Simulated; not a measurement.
# Sc5Pd4Si6, PBE: a self-consistent calculation at fixed positions

Program: an electronic-structure code (development build), plane waves with its own PAW datasets. The cell is strained, with displaced atoms. It was generated, and needn't be a real material.

## Input

Lengths are in Å, energies in eV and positions fractional. Keys for the starting density, mixing and convergence are left out.

```yaml
crystal:
  lattice:
    - [-1.95858, 4.677778, 6.630821]
    - [4.130657, 0.086859, 0.002078]
    - [2.165201, 4.751521, -6.621392]
  atoms:
    - { symbol: Sc, position: [0.99275, 0.983818, 0.002878] }
    - { symbol: Sc, position: [0.277608, 0.298715, 0.722187] }
    - { symbol: Sc, position: [0.732332, 0.747112, 0.278485] }
    - { symbol: Sc, position: [0.679535, 0.489826, 0.683696] }
    - { symbol: Sc, position: [0.330975, 0.52484, 0.31412] }
    - { symbol: Pd, position: [0.43596, 0.161471, 0.101367] }
    - { symbol: Pd, position: [0.892259, 0.166098, 0.562112] }
    - { symbol: Pd, position: [0.565752, 0.839915, 0.903072] }
    - { symbol: Pd, position: [0.103597, 0.806154, 0.433812] }
    - { symbol: Si, position: [0.720943, 0.346797, 0.023252] }
    - { symbol: Si, position: [0.977486, 0.374399, 0.276811] }
    - { symbol: Si, position: [0.262569, 0.622065, 0.978338] }
    - { symbol: Si, position: [0.020561, 0.646008, 0.738006] }
    - { symbol: Si, position: [0.420425, 0.883222, 0.586821] }
    - { symbol: Si, position: [0.590779, 0.098219, 0.417749] }
kpoints:
  mp_grid: { grid: [3, 5, 3], shift: [0.0, 0.5, 0.0] }
magnetization:
  spin_polarized: false
scf:
  occupations: { method: fermi_dirac }
  lower_state_search: "off"
hamiltonian:
  pseudopotentials: { kind: paw }
  xc: pbe
basis:
  ecutwfc: 420
```

## Result

- Free energy: -42398.9402 eV per cell, -2826.5960 eV per atom (its zero depends on the PAW datasets)
- Energy extrapolated to zero smearing: -42398.8656 eV per cell
- Valence electrons: 151
- k-points at the start of the run: 23
- Spin: not polarised

Electrons near each atom are the smooth valence density's integral over a sphere (radii in Å: Sc 1.40, Pd 1.40, Si 1.40). The spheres may overlap, only waves up to 11 Å⁻¹ are summed, and the values aren't ionic charges.

| Atom | Electrons |
|---|---|
| Sc 1 | 9.34 |
| Sc 2 | 9.57 |
| Sc 3 | 9.61 |
| Sc 4 | 9.61 |
| Sc 5 | 9.59 |
| Pd 6 | 17.48 |
| Pd 7 | 17.50 |
| Pd 8 | 17.49 |
| Pd 9 | 17.48 |
| Si 10 | 3.60 |
| Si 11 | 3.59 |
| Si 12 | 3.60 |
| Si 13 | 3.56 |
| Si 14 | 3.74 |
| Si 15 | 3.81 |

Long-wave Fourier components of the smooth valence density, as its integral over the cell times exp(-iG·r), in electrons:

| h k l | d, Å | Re | Im |
|---|---|---|---|
| 1 0 0 | 7.687 | -6.39 | 1.56 |
| 0 0 1 | 7.673 | -5.09 | -0.92 |
| 1 0 -1 | 6.627 | -22.3 | -0.02 |
| 1 0 1 | 4.711 | -38.4 | -0.49 |
| 2 0 -1 | 4.003 | 9.71 | 0.58 |
| 1 0 -2 | 3.997 | 9.86 | 0.21 |
| 0 1 0 | 3.942 | 14.2 | 2.96 |
| 1 -1 -1 | 3.940 | 17.8 | -2.39 |
| 2 0 0 | 3.844 | 11.3 | 1.70 |
| 0 1 1 | 3.842 | 18.3 | -2.15 |
| 0 0 2 | 3.836 | 12.4 | 0.14 |
| 1 -1 0 | 3.723 | 8.78 | 2.06 |
| 1 1 0 | 3.326 | 2.81 | 5.61 |
| 1 -1 -2 | 3.321 | 0.25 | 1.68 |

This state isn't known to be the ground state.
